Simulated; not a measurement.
# IY, RPBE with spin-orbit coupling: a self-consistent calculation at fixed positions

Program: an electronic-structure code (development build), plane waves with its own PAW datasets. The cell is a known structure type with other elements put in, at an estimated volume. It was generated, and needn't be a real material.

## Input

Lengths are in Å, energies in eV and positions fractional. Keys for the starting density, mixing and convergence are left out.

```yaml
crystal:
  lattice:
    - [0.0, 3.20331, 3.20331]
    - [3.20331, 0.0, 3.20331]
    - [3.20331, 3.20331, 0.0]
  atoms:
    - { symbol: I, position: [0.5, 0.5, 0.5] }
    - { symbol: "Y", position: [0.0, 0.0, 0.0] }
kpoints:
  mp_grid: { grid: [5, 5, 5], shift: [0.0, 0.0, 0.0] }
magnetization:
  noncollinear: true
  spin_orbit: true
scf:
  occupations: { method: fermi_dirac, width: 0.0703 }
hamiltonian:
  pseudopotentials: { kind: paw_fr }
  xc: rpbe
basis:
  ecutwfc: 420
```

## Result

- Free energy: -11381.9031 eV per cell, -5690.9516 eV per atom (its zero depends on the PAW datasets)
- Energy extrapolated to zero smearing: -11381.8830 eV per cell
- Valence electrons: 28
- k-points at the start of the run: 10
- Spin: spinor wavefunctions, with every site's spin moment under 0.01 μB

Electrons near each atom are the smooth valence density's integral over a sphere (radii in Å: I 1.40, Y 1.40). The spheres may overlap, only waves up to 11 Å⁻¹ are summed, and the values aren't ionic charges.

| Atom | Electrons |
|---|---|
| I 1 | 15.15 |
| Y 2 | 8.85 |

Long-wave Fourier components of the smooth valence density, as its integral over the cell times exp(-iG·r), in electrons:

| h k l | d, Å | Re | Im |
|---|---|---|---|
| 0 0 1 | 3.699 | -5.35 | 0.00 |
| 0 1 0 | 3.699 | -5.35 | 0.00 |
| 1 0 0 | 3.699 | -5.35 | 0.00 |
| 1 1 1 | 3.699 | -5.35 | 0.00 |
| 0 1 1 | 3.203 | 16.2 | 0.00 |
| 1 0 1 | 3.203 | 16.2 | 0.00 |
| 1 1 0 | 3.203 | 16.2 | 0.00 |
| 0 1 -1 | 2.265 | 11.2 | 0.00 |
| 1 0 -1 | 2.265 | 11.2 | 0.00 |
| 1 1 2 | 2.265 | 11.2 | 0.00 |
| 1 2 1 | 2.265 | 11.2 | 0.00 |
| 1 -1 0 | 2.265 | 11.2 | 0.00 |
| 2 1 1 | 2.265 | 11.2 | 0.00 |
| 0 1 2 | 1.932 | -3.49 | 0.00 |

This state isn't known to be the ground state.
